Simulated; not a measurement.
# InSb, r2SCAN: a self-consistent calculation at fixed positions

Program: an electronic-structure code (development build), plane waves with its own PAW datasets. The cell is a slab in vacuum. It was generated, and needn't be a real material.

## Input

Lengths are in Å, energies in eV and positions fractional. Keys for the starting density, mixing and convergence are left out.

```yaml
crystal:
  lattice:
    - [4.62383, 0.0, 0.0]
    - [2.324736, -4.030517, 0.0]
    - [0.0, 0.0, 16.646211]
  atoms:
    - { symbol: In, position: [0.123641, 0.106614, 0.085271] }
    - { symbol: Sb, position: [0.409608, 0.463769, 0.149323] }
kpoints:
  mp_grid: { grid: [5, 5, 1], shift: [0.5, 0.5, 0.0] }
magnetization:
  spin_polarized: false
scf:
  occupations: { method: cold, width: 0.0198 }
  lower_state_search: "off"
hamiltonian:
  pseudopotentials: { kind: paw }
  xc: r2scan
basis:
  ecutwfc: 500
```

## Result

- Free energy: -12110.2934 eV per cell, -6055.1467 eV per atom (its zero depends on the PAW datasets)
- Energy extrapolated to zero smearing: -12110.2934 eV per cell
- Valence electrons: 28
- k-points at the start of the run: 13
- Spin: not polarised

Electrons near each atom are the smooth valence density's integral over a sphere (radii in Å: In 1.40, Sb 1.40). The spheres may overlap, only waves up to 11 Å⁻¹ are summed, and the values aren't ionic charges.

| Atom | Electrons |
|---|---|
| In 1 | 11.36 |
| Sb 2 | 13.05 |

Long-wave Fourier components of the smooth valence density, as its integral over the cell times exp(-iG·r), in electrons:

| h k l | d, Å | Re | Im |
|---|---|---|---|
| 0 0 1 | 16.646 | 19.6 | -18.4 |
| 0 0 2 | 8.323 | 1.51 | -23.7 |
| 0 0 3 | 5.549 | -12.3 | -14.9 |
| 0 0 4 | 4.162 | -14.3 | -1.73 |
| 0 1 0 | 4.030 | -3.42 | -8.19 |
| 1 1 0 | 4.016 | 8.77 | -1.34 |
| 1 0 0 | 4.005 | -2.60 | -12.3 |
| 0 1 1 | 3.917 | -4.94 | -1.51 |
| 0 1 -1 | 3.917 | 4.74 | -11.1 |
| 1 1 1 | 3.904 | 6.97 | -9.79 |
| 1 1 -1 | 3.904 | 3.87 | 3.44 |
| 1 0 1 | 3.894 | -7.67 | -4.91 |
| 1 0 -1 | 3.894 | 8.07 | -12.8 |
| 0 1 2 | 3.628 | -0.76 | 1.64 |

This state isn't known to be the ground state.
